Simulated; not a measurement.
# Ca6As4, PBE with spin-orbit coupling: a self-consistent calculation at fixed positions

Program: an electronic-structure code (development build), plane waves with its own PAW datasets. The cell is a known structure type with other elements put in, at an estimated volume. It was generated, and needn't be a real material.

## Input

Lengths are in Å, energies in eV and positions fractional. Keys for the starting density, mixing and convergence are left out.

```yaml
crystal:
  lattice:
    - [0.0, 3.865657, 0.0]
    - [6.91833, -1.932829, 0.0]
    - [0.830344, 0.0, -9.490864]
  atoms:
    - { symbol: Ca, position: [0.375, 0.75, 0.966] }
    - { symbol: Ca, position: [0.625, 0.25, 0.034] }
    - { symbol: Ca, position: [0.78, 0.56, 0.663] }
    - { symbol: Ca, position: [0.22, 0.44, 0.337] }
    - { symbol: As, position: [0.615, 0.23, 0.555] }
    - { symbol: As, position: [0.385, 0.77, 0.445] }
    - { symbol: Ca, position: [0.032, 0.064, 0.718] }
    - { symbol: Ca, position: [0.968, 0.936, 0.282] }
    - { symbol: As, position: [0.205, 0.41, 0.855] }
    - { symbol: As, position: [0.795, 0.59, 0.145] }
kpoints:
  mp_grid: { grid: [5, 3, 2], shift: [0.0, 0.5, 0.0] }
magnetization:
  noncollinear: true
  spin_orbit: true
scf:
  occupations: { method: gaussian, width: 0.0672 }
hamiltonian:
  pseudopotentials: { kind: paw_fr }
  xc: pbe
basis:
  ecutwfc: 420
```

## Result

- Free energy: -30331.0304 eV per cell, -3033.1030 eV per atom (its zero depends on the PAW datasets)
- Energy extrapolated to zero smearing: -30331.0187 eV per cell
- Valence electrons: 120
- k-points at the start of the run: 16
- Spin: spinor wavefunctions, with every site's spin moment under 0.01 μB

Electrons near each atom are the smooth valence density's integral over a sphere (radii in Å: Ca 1.40, As 1.40). The spheres may overlap, only waves up to 11 Å⁻¹ are summed, and the values aren't ionic charges.

| Atom | Electrons |
|---|---|
| Ca 1 | 8.63 |
| Ca 2 | 8.63 |
| Ca 3 | 8.63 |
| Ca 4 | 8.63 |
| As 5 | 14.13 |
| As 6 | 14.13 |
| Ca 7 | 8.62 |
| Ca 8 | 8.62 |
| As 9 | 14.30 |
| As 10 | 14.30 |

Long-wave Fourier components of the smooth valence density, as its integral over the cell times exp(-iG·r), in electrons:

| h k l | d, Å | Re | Im |
|---|---|---|---|
| 0 0 1 | 9.491 | -4.72 | 0.00 |
| 0 1 0 | 6.892 | -20.3 | 0.00 |
| 0 1 1 | 5.823 | 6.01 | 0.00 |
| 0 1 -1 | 5.359 | -30.1 | 0.00 |
| 0 0 2 | 4.745 | 6.32 | 0.00 |
| 0 1 2 | 4.078 | -4.45 | 0.00 |
| 0 1 -2 | 3.759 | 7.34 | 0.00 |
| 1 0 0 | 3.722 | -4.71 | 0.00 |
| 1 -1 0 | 3.722 | -4.71 | 0.00 |
| 1 0 1 | 3.493 | 12.9 | 0.00 |
| 1 -1 -1 | 3.493 | 12.9 | 0.00 |
| 0 2 0 | 3.446 | -6.65 | 0.00 |
| 1 0 -1 | 3.438 | 1.36 | 0.00 |
| 1 -1 1 | 3.438 | 1.35 | 0.00 |

This state isn't known to be the ground state.
